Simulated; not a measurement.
# H4Br4, PBE: a self-consistent calculation at fixed positions

Program: an electronic-structure code (development build), plane waves with its own PAW datasets. The cell is strained, with displaced atoms. It was generated, and needn't be a real material.

## Input

Lengths are in Å, energies in eV and positions fractional. Keys for the starting density, mixing and convergence are left out.

```yaml
crystal:
  lattice:
    - [-2.781144, -0.024541, 3.059465]
    - [5.561256, -0.047907, 6.117985]
    - [0.000596, 5.775664, -0.045111]
  atoms:
    - { symbol: H, position: [0.996165, 0.001481, 0.996929] }
    - { symbol: H, position: [0.988571, 0.499222, 0.988959] }
    - { symbol: H, position: [0.520135, 0.251076, 0.518924] }
    - { symbol: H, position: [0.487984, 0.74751, 0.508075] }
    - { symbol: Br, position: [0.004756, 0.996701, 0.496535] }
    - { symbol: Br, position: [0.991619, 0.496203, 0.498412] }
    - { symbol: Br, position: [0.489002, 0.243953, 0.003663] }
    - { symbol: Br, position: [0.495331, 0.746983, 0.986968] }
kpoints:
  mp_grid: { grid: [5, 3, 3], shift: [0.0, 0.0, 0.5] }
magnetization:
  spin_polarized: false
scf:
  occupations: { method: fermi_dirac }
  lower_state_search: "off"
hamiltonian:
  pseudopotentials: { kind: paw }
  xc: pbe
basis:
  ecutwfc: 420
```

## Result

- Free energy: -11186.5406 eV per cell, -1398.3176 eV per atom (its zero depends on the PAW datasets)
- Energy extrapolated to zero smearing: -11186.4850 eV per cell
- Valence electrons: 32
- k-points at the start of the run: 23
- Spin: not polarised

Electrons near each atom are the smooth valence density's integral over a sphere (radii in Å: H 0.66, Br 1.40). The spheres may overlap, only waves up to 11 Å⁻¹ are summed, and the values aren't ionic charges.

| Atom | Electrons |
|---|---|
| H 1 | 0.33 |
| H 2 | 0.33 |
| H 3 | 0.33 |
| H 4 | 0.33 |
| Br 5 | 5.77 |
| Br 6 | 5.77 |
| Br 7 | 5.77 |
| Br 8 | 5.77 |

Long-wave Fourier components of the smooth valence density, as its integral over the cell times exp(-iG·r), in electrons:

| h k l | d, Å | Re | Im |
|---|---|---|---|
| 0 1 0 | 8.230 | 0.10 | -0.03 |
| 0 0 1 | 5.775 | -0.02 | 0.37 |
| 0 1 -1 | 4.751 | 0.57 | 0.10 |
| 0 1 1 | 4.704 | -0.35 | -0.12 |
| 1 0 0 | 4.116 | 0.01 | -0.22 |
| 0 2 0 | 4.115 | 0.01 | -0.13 |
| 1 1 0 | 3.829 | -0.09 | -0.40 |
| 1 -1 0 | 3.549 | -0.02 | -0.31 |
| 1 0 -1 | 3.369 | -11.4 | -0.02 |
| 0 2 -1 | 3.368 | -11.4 | -0.33 |
| 0 2 1 | 3.335 | -11.2 | -1.05 |
| 1 0 1 | 3.335 | -11.2 | -0.74 |
| 1 1 -1 | 3.214 | -0.59 | 0.28 |
| 1 1 1 | 3.170 | 0.00 | 0.20 |

This state isn't known to be the ground state.
